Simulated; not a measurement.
# TiP, PBE +U with spin-orbit coupling: a self-consistent calculation at fixed positions

Program: an electronic-structure code (development build), plane waves with its own PAW datasets. The cell is a known structure type with other elements put in, at an estimated volume, with no exact symmetry. It was generated, and needn't be a real material.

## Input

Lengths are in Å, energies in eV and positions fractional. Keys for the starting density, mixing and convergence are left out.

```yaml
crystal:
  lattice:
    - [0.0, 2.52134095, 2.52134095]
    - [2.52134095, 0.0, 2.52134095]
    - [2.52134095, 2.52134095, 0.0]
  atoms:
    - { symbol: Ti, position: [0.006331068, 0.022443978, 0.992397911] }
    - { symbol: P, position: [0.47033096, 0.508781774, 0.475101053] }
kpoints:
  mp_grid: { grid: [6, 6, 6], shift: [0.0, 0.0, 0.0] }
magnetization:
  noncollinear: true
  spin_orbit: true
scf:
  occupations: { method: fermi_dirac, width: 0.0181 }
hamiltonian:
  pseudopotentials: { kind: paw_fr }
  xc: pbe
  hubbard:
    projectors: all-electron-ortho-atomic
    sites: [{ species: Ti, l: d, u_eff: 7.15 }]
basis:
  ecutwfc: 420
```

## Result

- Free energy: -3250.7034 eV per cell, -1625.3517 eV per atom (its zero depends on the PAW datasets)
- Energy extrapolated to zero smearing: -3250.7030 eV per cell
- Valence electrons: 17
- k-points at the start of the run: 112
- Spin: spinor wavefunctions, with every site's spin moment under 0.01 μB

Electrons near each atom are the smooth valence density's integral over a sphere (radii in Å: Ti 1.40, P 1.39). The spheres may overlap, only waves up to 11 Å⁻¹ are summed, and the values aren't ionic charges.

| Atom | Electrons |
|---|---|
| Ti 1 | 10.97 |
| P 2 | 4.96 |

Eigenvalues of the Hubbard occupation matrices (spin and orbital together):

- Ti 1 3d: 0.07 0.07 0.08 0.08 0.18 0.18 0.28 0.28 0.72 0.72

Long-wave Fourier components of the smooth valence density, as its integral over the cell times exp(-iG·r), in electrons:

| h k l | d, Å | Re | Im |
|---|---|---|---|
| 0 0 1 | 2.911 | 5.32 | 0.05 |
| 0 1 0 | 2.911 | 5.23 | -0.90 |
| 1 0 0 | 2.911 | 5.34 | -0.64 |
| 1 1 1 | 2.911 | 5.33 | -1.49 |
| 0 1 1 | 2.521 | 7.36 | -0.46 |
| 1 0 1 | 2.521 | 7.29 | 0.43 |
| 1 1 0 | 2.521 | 7.26 | -0.97 |
| 0 1 -1 | 1.783 | 4.06 | -0.78 |
| 1 0 -1 | 1.783 | 4.13 | -0.35 |
| 1 1 2 | 1.783 | 4.12 | -0.31 |
| 1 2 1 | 1.783 | 3.99 | -1.09 |
| 1 -1 0 | 1.783 | 4.11 | 0.43 |
| 2 1 1 | 1.783 | 4.08 | -0.66 |
| 0 1 2 | 1.520 | 3.27 | -0.08 |

A later search on this cell and these settings reached a state 497 meV per atom lower, so the state above isn't the ground state.
